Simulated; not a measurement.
# BaO, PBE: a self-consistent calculation at fixed positions

Program: an electronic-structure code (development build), plane waves with its own PAW datasets. The cell is a known structure type with other elements put in, then strained and with its atoms displaced. It was generated, and needn't be a real material.

## Input

Lengths are in Å, energies in eV and positions fractional. Keys for the starting density, mixing and convergence are left out.

```yaml
crystal:
  lattice:
    - [-0.056628, 2.698643, 2.708703]
    - [2.659537, -0.0242, 2.676276]
    - [2.678272, 2.68495, -0.042935]
  atoms:
    - { symbol: Ba, position: [0.016137, 0.968343, 0.982703] }
    - { symbol: O, position: [0.49185, 0.50721, 0.490661] }
kpoints:
  mp_grid: { grid: [6, 6, 6], shift: [0.5, 0.0, 0.0] }
magnetization:
  spin_polarized: false
scf:
  occupations: { method: fermi_dirac }
  lower_state_search: "off"
hamiltonian:
  pseudopotentials: { kind: paw }
  xc: pbe
basis:
  ecutwfc: 420
```

## Result

- Free energy: -6519.4513 eV per cell, -3259.7256 eV per atom (its zero depends on the PAW datasets)
- Energy extrapolated to zero smearing: -6519.4513 eV per cell
- Valence electrons: 16
- k-points at the start of the run: 108
- Spin: not polarised

Electrons near each atom are the smooth valence density's integral over a sphere (radii in Å: Ba 1.40, O 0.95). The spheres may overlap, only waves up to 11 Å⁻¹ are summed, and the values aren't ionic charges.

| Atom | Electrons |
|---|---|
| Ba 1 | 7.48 |
| O 2 | 5.62 |

Long-wave Fourier components of the smooth valence density, as its integral over the cell times exp(-iG·r), in electrons:

| h k l | d, Å | Re | Im |
|---|---|---|---|
| 1 0 0 | 3.163 | -0.98 | -0.63 |
| 0 0 1 | 3.142 | -1.00 | 0.13 |
| 0 1 0 | 3.113 | -1.08 | 0.94 |
| 1 1 1 | 3.076 | -1.12 | 0.44 |
| 1 1 0 | 2.713 | 7.14 | 0.30 |
| 1 0 1 | 2.704 | 7.09 | 0.50 |
| 0 1 1 | 2.696 | 6.96 | 0.89 |
| 1 0 -1 | 1.940 | 3.60 | -0.18 |
| 1 -1 0 | 1.923 | 3.48 | 0.06 |
| 0 1 -1 | 1.919 | 3.49 | -0.23 |
| 2 1 1 | 1.911 | 3.44 | 0.39 |
| 1 1 2 | 1.896 | 3.34 | 0.54 |
| 1 2 1 | 1.886 | 3.29 | 0.29 |
| 2 1 0 | 1.647 | -2.03 | -0.10 |

This state isn't known to be the ground state.
